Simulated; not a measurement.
# ClB, r2SCAN: a self-consistent calculation at fixed positions

Program: an electronic-structure code (development build), plane waves with its own PAW datasets. The system is an isolated atom, molecule or cluster in a periodic box.

## Input

Lengths are in Å, energies in eV and positions fractional. Keys for the starting density, mixing and convergence are left out.

```yaml
crystal:
  lattice:
    - [11.65893, 0.0, 0.0]
    - [0.0, 11.65893, 0.0]
    - [0.0, 0.0, 11.65893]
  atoms:
    - { symbol: Cl, position: [0.5, 0.5, 0.434646063], spin: 4.0 }
    - { symbol: B, position: [0.5, 0.5, 0.565353937], spin: 0.0 }
kpoints:
  mp_grid: { grid: [1, 1, 1], shift: [0.0, 0.0, 0.0] }
magnetization:
  spin_polarized: true
scf:
  occupations: { method: gaussian, width: 0.0519 }
hamiltonian:
  pseudopotentials: { kind: paw }
  xc: r2scan
basis:
  ecutwfc: 500
```

## Result

- Free energy: -1237.3510 eV per cell, -618.6755 eV per atom (its zero depends on the PAW datasets)
- Energy extrapolated to zero smearing: -1237.3510 eV per cell
- Valence electrons: 10
- k-points at the start of the run: 1
- Spin: collinear, with every site's spin moment under 0.01 μB

Electrons near each atom are the smooth valence density's integral over a sphere (radii in Å: Cl 1.28, B 1.15). The spheres may overlap, only waves up to 11 Å⁻¹ are summed, and the values aren't ionic charges.

| Atom | Electrons |
|---|---|
| Cl 1 | 6.51 |
| B 2 | 3.04 |

Long-wave Fourier components of the smooth valence density, as its integral over the cell times exp(-iG·r), in electrons:

| h k l | d, Å | Re | Im |
|---|---|---|---|
| 0 0 1 | 11.659 | -8.61 | -1.26 |
| 0 1 0 | 11.659 | -9.49 | 0.00 |
| 1 0 0 | 11.659 | -9.49 | 0.00 |
| 0 1 1 | 8.244 | 8.19 | 1.23 |
| 0 1 -1 | 8.244 | 8.19 | -1.23 |
| 1 0 1 | 8.244 | 8.19 | 1.23 |
| 1 0 -1 | 8.244 | 8.19 | -1.23 |
| 1 1 0 | 8.244 | 9.02 | 0.00 |
| 1 -1 0 | 8.244 | 9.02 | 0.00 |
| 1 1 1 | 6.731 | -7.78 | -1.19 |
| 1 1 -1 | 6.731 | -7.78 | 1.19 |
| 1 -1 1 | 6.731 | -7.78 | -1.19 |
| 1 -1 -1 | 6.731 | -7.78 | 1.19 |
| 0 0 2 | 5.830 | 5.32 | 2.26 |

This state isn't known to be the ground state.
